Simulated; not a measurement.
# Zr4As4, r2SCAN: a self-consistent calculation at fixed positions

Program: an electronic-structure code (development build), plane waves with its own PAW datasets. The cell is a known structure type with other elements put in, at an estimated volume, with no exact symmetry. It was generated, and needn't be a real material.

## Input

Lengths are in Å, energies in eV and positions fractional. Keys for the starting density, mixing and convergence are left out.

```yaml
crystal:
  lattice:
    - [1.91759689, 3.47654845, 0.01983625]
    - [-1.92197142, 3.47907393, -0.03060447]
    - [0.17061564, -0.02102709, 13.26589377]
  atoms:
    - { symbol: Zr, position: [0.33762, 0.335314, 0.116619] }
    - { symbol: Zr, position: [0.658265, 0.665252, 0.614932] }
    - { symbol: Zr, position: [0.350348, 0.309747, 0.386346] }
    - { symbol: Zr, position: [0.659018, 0.66456, 0.882482] }
    - { symbol: As, position: [0.992402, 0.006233, 0.999255] }
    - { symbol: As, position: [0.987447, 0.002909, 0.494977] }
    - { symbol: As, position: [0.667748, 0.672172, 0.247724] }
    - { symbol: As, position: [0.335784, 0.342718, 0.752514] }
kpoints:
  mp_grid: { grid: [5, 5, 2], shift: [0.0, 0.0, 0.0] }
magnetization:
  spin_polarized: false
scf:
  occupations: { method: fermi_dirac }
  lower_state_search: "off"
hamiltonian:
  pseudopotentials: { kind: paw }
  xc: r2scan
basis:
  ecutwfc: 500
```

## Result

- Free energy: -36248.5545 eV per cell, -4531.0693 eV per atom (its zero depends on the PAW datasets)
- Energy extrapolated to zero smearing: -36248.5015 eV per cell
- Valence electrons: 108
- k-points at the start of the run: 26
- Spin: not polarised

Electrons near each atom are the smooth valence density's integral over a sphere (radii in Å: Zr 1.40, As 1.40). The spheres may overlap, only waves up to 11 Å⁻¹ are summed, and the values aren't ionic charges.

| Atom | Electrons |
|---|---|
| Zr 1 | 9.89 |
| Zr 2 | 9.85 |
| Zr 3 | 9.93 |
| Zr 4 | 9.90 |
| As 5 | 14.42 |
| As 6 | 14.46 |
| As 7 | 14.20 |
| As 8 | 14.21 |

Long-wave Fourier components of the smooth valence density, as its integral over the cell times exp(-iG·r), in electrons:

| h k l | d, Å | Re | Im |
|---|---|---|---|
| 0 0 1 | 13.262 | 0.18 | -0.28 |
| 0 0 2 | 6.631 | 4.63 | 1.02 |
| 0 0 3 | 4.421 | -1.79 | -1.19 |
| 1 1 0 | 3.478 | -1.53 | 0.99 |
| 1 1 -1 | 3.367 | 3.71 | -1.62 |
| 0 1 0 | 3.362 | -1.87 | -0.57 |
| 1 1 1 | 3.361 | -3.13 | 0.90 |
| 1 0 0 | 3.359 | -3.79 | 1.62 |
| 0 0 4 | 3.316 | 17.8 | 1.57 |
| 0 1 -1 | 3.278 | -4.13 | 1.92 |
| 1 0 1 | 3.273 | 4.48 | -0.94 |
| 0 1 1 | 3.241 | 2.57 | -1.65 |
| 1 0 -1 | 3.240 | -3.95 | -0.12 |
| 1 1 -2 | 3.084 | 29.5 | -0.10 |

This state isn't known to be the ground state.
